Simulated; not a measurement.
# Cu2Al2S4, a composed functional: a self-consistent calculation at fixed positions

Program: an electronic-structure code (development build), plane waves with its own PAW datasets. The cell is disordered. It was generated, and needn't be a real material.

## Input

Lengths are in Å, energies in eV and positions fractional. Keys for the starting density, mixing and convergence are left out.

```yaml
crystal:
  lattice:
    - [5.938503, -0.831117, -0.059604]
    - [1.0887, 5.73095, -0.90342]
    - [-0.362265, -0.176666, 4.859949]
  atoms:
    - { symbol: Cu, position: [0.106541, 0.900954, 0.047669] }
    - { symbol: Cu, position: [0.821481, 0.094023, 0.548935] }
    - { symbol: Al, position: [0.635517, 0.76961, 0.982299] }
    - { symbol: Al, position: [0.043884, 0.39777, 0.040606] }
    - { symbol: S, position: [0.92576, 0.586214, 0.575037] }
    - { symbol: S, position: [0.429991, 0.8287, 0.477556] }
    - { symbol: S, position: [0.57349, 0.32559, 0.050507] }
    - { symbol: S, position: [0.33227, 0.268335, 0.46068] }
kpoints:
  mp_grid: { grid: [3, 3, 4], shift: [0.5, 0.5, 0.5] }
magnetization:
  spin_polarized: false
scf:
  occupations: { method: fermi_dirac }
  lower_state_search: "off"
hamiltonian:
  pseudopotentials: { kind: paw }
  xc: { exchange: pbe, correlation: pbe }
basis:
  ecutwfc: 420
```

## Result

- Free energy: -17929.8268 eV per cell, -2241.2284 eV per atom (its zero depends on the PAW datasets)
- Energy extrapolated to zero smearing: -17929.7419 eV per cell
- Valence electrons: 68
- k-points at the start of the run: 18
- Spin: not polarised

Electrons near each atom are the smooth valence density's integral over a sphere (radii in Å: Cu 1.40, Al 1.40, S 1.32). The spheres may overlap, only waves up to 11 Å⁻¹ are summed, and the values aren't ionic charges.

| Atom | Electrons |
|---|---|
| Cu 1 | 18.04 |
| Cu 2 | 17.95 |
| Al 3 | 1.63 |
| Al 4 | 1.62 |
| S 5 | 5.07 |
| S 6 | 5.03 |
| S 7 | 5.03 |
| S 8 | 4.95 |

Long-wave Fourier components of the smooth valence density, as the integral over the cell of the density times exp(-iG·r), in electrons:

| h k l | d, Å | Re | Im |
|---|---|---|---|
| 1 0 0 | 5.975 | 15.2 | 3.94 |
| 0 1 0 | 5.779 | 22.9 | -1.13 |
| 0 0 1 | 4.765 | -5.34 | -1.08 |
| 1 1 0 | 4.227 | 24.3 | 7.46 |
| 0 1 -1 | 4.097 | -3.90 | 14.0 |
| 1 -1 0 | 4.084 | 0.72 | -4.16 |
| 1 0 -1 | 3.859 | 13.2 | -19.5 |
| 1 0 1 | 3.604 | -3.82 | -16.6 |
| 1 1 -1 | 3.521 | 11.0 | -3.73 |
| 0 1 1 | 3.363 | 2.44 | 12.4 |
| 1 -1 1 | 3.253 | -1.25 | -31.2 |
| 2 0 0 | 2.987 | -2.03 | 0.73 |
| 1 -1 -1 | 2.968 | 15.0 | -24.8 |
| 1 1 1 | 2.895 | 5.23 | -7.26 |

This state isn't known to be the ground state.
